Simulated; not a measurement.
# Rb2Cu6S4, PBE: a self-consistent calculation at fixed positions

Program: an electronic-structure code (development build), plane waves with its own PAW datasets. The cell is a slab in vacuum. It was generated, and needn't be a real material.

## Input

Lengths are in Å, energies in eV and positions fractional. Keys for the starting density, mixing and convergence are left out.

```yaml
crystal:
  lattice:
    - [7.609495, 0.0, 0.0]
    - [3.262101, -8.367578, 0.0]
    - [0.0, 0.0, 16.069216]
  atoms:
    - { symbol: Rb, position: [0.102315, 0.157425, 0.1563] }
    - { symbol: Rb, position: [0.655955, 0.049654, 0.117795] }
    - { symbol: Cu, position: [0.425805, 0.74542, 0.129585] }
    - { symbol: Cu, position: [0.32243, 0.479086, 0.150902] }
    - { symbol: Cu, position: [0.785823, 0.566826, 0.199657] }
    - { symbol: Cu, position: [0.019838, 0.614239, 0.076375] }
    - { symbol: Cu, position: [0.657974, 0.463637, 0.057788] }
    - { symbol: Cu, position: [0.100804, 0.770022, 0.220749] }
    - { symbol: S, position: [0.146109, 0.810177, 0.078632] }
    - { symbol: S, position: [0.628896, 0.403857, 0.199675] }
    - { symbol: S, position: [0.653894, 0.698382, 0.018581] }
    - { symbol: S, position: [0.271705, 0.331344, 0.015783] }
kpoints:
  mp_grid: { grid: [3, 2, 1], shift: [0.5, 0.0, 0.0] }
magnetization:
  spin_polarized: false
scf:
  occupations: { method: fermi_dirac }
  lower_state_search: "off"
hamiltonian:
  pseudopotentials: { kind: paw }
  xc: pbe
basis:
  ecutwfc: 420
```

## Result

- Free energy: -49891.8446 eV per cell, -4157.6537 eV per atom (its zero depends on the PAW datasets)
- Energy extrapolated to zero smearing: -49891.7170 eV per cell
- Valence electrons: 156
- k-points at the start of the run: 4
- Spin: not polarised

Electrons near each atom are the smooth valence density's integral over a sphere (radii in Å: Rb 1.40, Cu 1.40, S 1.32). The spheres may overlap, only waves up to 11 Å⁻¹ are summed, and the values aren't ionic charges.

| Atom | Electrons |
|---|---|
| Rb 1 | 7.47 |
| Rb 2 | 7.45 |
| Cu 3 | 18.49 |
| Cu 4 | 18.30 |
| Cu 5 | 18.26 |
| Cu 6 | 18.26 |
| Cu 7 | 18.41 |
| Cu 8 | 18.13 |
| S 9 | 5.34 |
| S 10 | 5.34 |
| S 11 | 5.20 |
| S 12 | 5.03 |

Long-wave Fourier components of the smooth valence density, as its integral over the cell times exp(-iG·r), in electrons:

| h k l | d, Å | Re | Im |
|---|---|---|---|
| 0 0 1 | 16.069 | 97.3 | -103 |
| 0 1 0 | 8.368 | -59.9 | 42.6 |
| 0 0 2 | 8.035 | -7.40 | -104 |
| 0 1 1 | 7.422 | -7.74 | 58.2 |
| 0 1 -1 | 7.422 | -72.8 | -14.6 |
| 1 0 0 | 7.090 | 0.14 | -4.13 |
| 1 1 0 | 6.753 | 16.9 | -0.04 |
| 1 0 1 | 6.487 | -13.0 | -5.30 |
| 1 0 -1 | 6.487 | -0.48 | 3.62 |
| 1 1 1 | 6.225 | 7.81 | -17.9 |
| 1 1 -1 | 6.225 | 4.89 | 14.6 |
| 0 1 2 | 5.795 | 23.1 | 27.7 |
| 0 1 -2 | 5.795 | -31.7 | -50.8 |
| 0 0 3 | 5.356 | -47.9 | -35.5 |

This state isn't known to be the ground state.
